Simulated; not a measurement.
# CaO2H2, PBE: a self-consistent calculation at fixed positions

Program: an electronic-structure code (development build), plane waves with its own PAW datasets. The cell matches entry 1008781 of the Crystallography Open Database, at 0.960 times its volume per atom.

## Input

Lengths are in Å, energies in eV and positions fractional. Keys for the starting density, mixing and convergence are left out.

```yaml
crystal:
  lattice:
    - [3.54334831, 0.0, 0.0]
    - [-1.77167415, 3.0686296, 0.0]
    - [0.0, 0.0, 4.84011632]
  atoms:
    - { symbol: Ca, position: [0.0, 0.0, 0.0] }
    - { symbol: O, position: [0.3333, 0.6667, 0.2341] }
    - { symbol: O, position: [0.6667, 0.3333, 0.7659] }
    - { symbol: H, position: [0.3333, 0.6667, 0.4248] }
    - { symbol: H, position: [0.6667, 0.3333, 0.5752] }
kpoints:
  mp_grid: { grid: [6, 6, 4], shift: [0.0, 0.0, 0.0] }
magnetization:
  spin_polarized: false
scf:
  occupations: { method: gaussian, width: 0.295 }
  lower_state_search: "off"
hamiltonian:
  pseudopotentials: { kind: paw }
  xc: pbe
basis:
  ecutwfc: 420
```

## Result

- Free energy: -2987.8027 eV per cell, -597.5605 eV per atom (its zero depends on the PAW datasets)
- Energy extrapolated to zero smearing: -2987.8027 eV per cell
- Valence electrons: 24
- k-points at the start of the run: 47
- Spin: not polarised

Electrons near each atom are the smooth valence density's integral over a sphere (radii in Å: Ca 1.40, O 0.95, H 0.66). The spheres may overlap, only waves up to 11 Å⁻¹ are summed, and the values aren't ionic charges.

| Atom | Electrons |
|---|---|
| Ca 1 | 8.64 |
| O 2 | 5.91 |
| O 3 | 5.91 |
| H 4 | 1.18 |
| H 5 | 1.18 |

Long-wave Fourier components of the smooth valence density, as its integral over the cell times exp(-iG·r), in electrons:

| h k l | d, Å | Re | Im |
|---|---|---|---|
| 0 0 1 | 4.840 | 7.47 | 0.00 |
| 1 -1 0 | 3.069 | 0.59 | 0.00 |
| 1 0 0 | 3.069 | 0.60 | 0.00 |
| 0 1 0 | 3.069 | 0.60 | 0.00 |
| 1 -1 1 | 2.592 | 12.4 | 0.00 |
| 1 -1 -1 | 2.592 | -2.48 | 0.00 |
| 1 0 1 | 2.592 | -2.48 | 0.00 |
| 1 0 -1 | 2.592 | 12.4 | 0.00 |
| 0 1 1 | 2.592 | 12.4 | 0.00 |
| 0 1 -1 | 2.592 | -2.48 | 0.00 |
| 0 0 2 | 2.420 | -2.59 | 0.00 |
| 1 -1 2 | 1.900 | 6.50 | 0.00 |
| 1 -1 -2 | 1.900 | 5.45 | 0.00 |
| 1 0 2 | 1.900 | 5.44 | 0.00 |

This state isn't known to be the ground state.
